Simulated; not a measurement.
# Pr2Se2Te4, PBE: a self-consistent calculation at fixed positions

Program: an electronic-structure code (development build), plane waves with its own PAW datasets. The cell is strained, with displaced atoms. It was generated, and needn't be a real material.

## Input

Lengths are in Å, energies in eV and positions fractional. Keys for the starting density, mixing and convergence are left out.

```yaml
crystal:
  lattice:
    - [4.209881, -0.001818, 0.004762]
    - [2.110279, -11.999162, 0.087312]
    - [-0.004773, 0.028987, -4.332852]
  atoms:
    - { symbol: Pr, position: [0.144014, 0.648913, 0.749285] }
    - { symbol: Pr, position: [0.83292, 0.366774, 0.232446] }
    - { symbol: Se, position: [0.303767, 0.407166, 0.767372] }
    - { symbol: Se, position: [0.676501, 0.585757, 0.239868] }
    - { symbol: Te, position: [0.912397, 0.141549, 0.753966] }
    - { symbol: Te, position: [0.02155, 0.857001, 0.20622] }
    - { symbol: Te, position: [0.575702, 0.85268, 0.757391] }
    - { symbol: Te, position: [0.408712, 0.14708, 0.252539] }
kpoints:
  mp_grid: { grid: [4, 2, 4], shift: [0.5, 0.0, 0.5] }
magnetization:
  spin_polarized: false
scf:
  occupations: { method: fermi_dirac }
  lower_state_search: "off"
hamiltonian:
  pseudopotentials: { kind: paw }
  xc: pbe
basis:
  ecutwfc: 420
```

## Result

- Free energy: -52734.4882 eV per cell, -6591.8110 eV per atom (its zero depends on the PAW datasets)
- Energy extrapolated to zero smearing: -52734.0268 eV per cell
- Valence electrons: 122
- k-points at the start of the run: 16
- Spin: not polarised

Electrons near each atom are the smooth valence density's integral over a sphere (radii in Å: Pr 1.40, Se 1.40, Te 1.40). The spheres may overlap, only waves up to 11 Å⁻¹ are summed, and the values aren't ionic charges.

| Atom | Electrons |
|---|---|
| Pr 1 | 10.42 |
| Pr 2 | 10.46 |
| Se 3 | 15.11 |
| Se 4 | 15.17 |
| Te 5 | 14.07 |
| Te 6 | 14.14 |
| Te 7 | 14.15 |
| Te 8 | 14.08 |

Long-wave Fourier components of the smooth valence density, as its integral over the cell times exp(-iG·r), in electrons:

| h k l | d, Å | Re | Im |
|---|---|---|---|
| 0 1 0 | 11.997 | -3.99 | 0.27 |
| 0 2 0 | 5.999 | -5.01 | 0.90 |
| 0 0 1 | 4.332 | 7.12 | 0.45 |
| 1 1 0 | 4.147 | -1.58 | 2.90 |
| 1 0 0 | 4.146 | 0.25 | 3.58 |
| 0 1 -1 | 4.093 | -0.72 | 0.54 |
| 0 1 1 | 4.057 | 0.58 | 3.05 |
| 0 3 0 | 3.999 | -25.6 | -2.21 |
| 1 2 0 | 3.727 | 0.17 | 2.43 |
| 1 -1 0 | 3.724 | 10.3 | 0.35 |
| 0 2 -1 | 3.535 | 8.33 | 6.78 |
| 0 2 1 | 3.490 | -8.37 | 2.23 |
| 1 3 0 | 3.166 | -12.0 | -5.97 |
| 1 -2 0 | 3.163 | -10.5 | -0.34 |

This state isn't known to be the ground state.
